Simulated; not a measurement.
# Hf8, a composed functional: a self-consistent calculation at fixed positions

Program: an electronic-structure code (development build), plane waves with its own PAW datasets. The cell is strained, with displaced atoms. It was generated, and needn't be a real material.

## Input

Lengths are in Å, energies in eV and positions fractional. Keys for the starting density, mixing and convergence are left out.

```yaml
crystal:
  lattice:
    - [1.634101, 2.826853, -5.217108]
    - [-3.269434, 5.580694, -0.040278]
    - [1.617533, 2.743564, 5.166378]
  atoms:
    - { symbol: Hf, position: [0.068923, 0.130634, 0.333469] }
    - { symbol: Hf, position: [0.023693, 0.710562, 0.259009] }
    - { symbol: Hf, position: [0.47573, 0.169463, 0.755283] }
    - { symbol: Hf, position: [0.525864, 0.596627, 0.80824] }
    - { symbol: Hf, position: [0.363756, 0.358026, 0.167756] }
    - { symbol: Hf, position: [0.440824, 0.833291, 0.23951] }
    - { symbol: Hf, position: [0.933712, 0.344749, 0.706085] }
    - { symbol: Hf, position: [0.857507, 0.845032, 0.681088] }
kpoints:
  mp_grid: { grid: [4, 3, 4], shift: [0.5, 0.0, 0.0] }
magnetization:
  spin_polarized: false
scf:
  occupations: { method: gaussian, width: 0.0957 }
  lower_state_search: "off"
hamiltonian:
  pseudopotentials: { kind: paw }
  xc: { exchange: r2scan, correlation: pbe }
basis:
  ecutwfc: 500
```

## Result

- Free energy: -125844.6365 eV per cell, -15730.5796 eV per atom (its zero depends on the PAW datasets)
- Energy extrapolated to zero smearing: -125844.6181 eV per cell
- Valence electrons: 208
- k-points at the start of the run: 24
- Spin: not polarised

Electrons near each atom are the smooth valence density's integral over a sphere (radii in Å: Hf 1.40). The spheres may overlap, only waves up to 11 Å⁻¹ are summed, and the values aren't ionic charges.

| Atom | Electrons |
|---|---|
| Hf 1 | 23.98 |
| Hf 2 | 23.94 |
| Hf 3 | 23.99 |
| Hf 4 | 23.89 |
| Hf 5 | 23.97 |
| Hf 6 | 23.97 |
| Hf 7 | 23.88 |
| Hf 8 | 23.95 |

Long-wave Fourier components of the smooth valence density, as its integral over the cell times exp(-iG·r), in electrons:

| h k l | d, Å | Re | Im |
|---|---|---|---|
| 0 1 0 | 5.637 | -0.58 | 0.45 |
| 1 0 -1 | 5.191 | 18.8 | 3.86 |
| 1 0 0 | 4.966 | -2.78 | -10.9 |
| 1 1 0 | 4.945 | -10.6 | 2.35 |
| 0 0 1 | 4.921 | -6.61 | 1.58 |
| 0 1 1 | 4.879 | -1.25 | -12.6 |
| 1 1 -1 | 3.829 | 3.65 | 14.7 |
| 1 -1 -1 | 3.808 | 0.56 | -3.66 |
| 1 1 1 | 3.225 | 2.54 | 4.39 |
| 1 -1 0 | 3.114 | 26.1 | -0.31 |
| 0 1 -1 | 3.108 | -33.2 | 11.4 |
| 1 2 0 | 3.098 | -21.8 | 10.2 |
| 0 2 1 | 3.076 | 11.8 | 13.9 |
| 2 1 -1 | 2.962 | -10.4 | 26.8 |

This state isn't known to be the ground state.
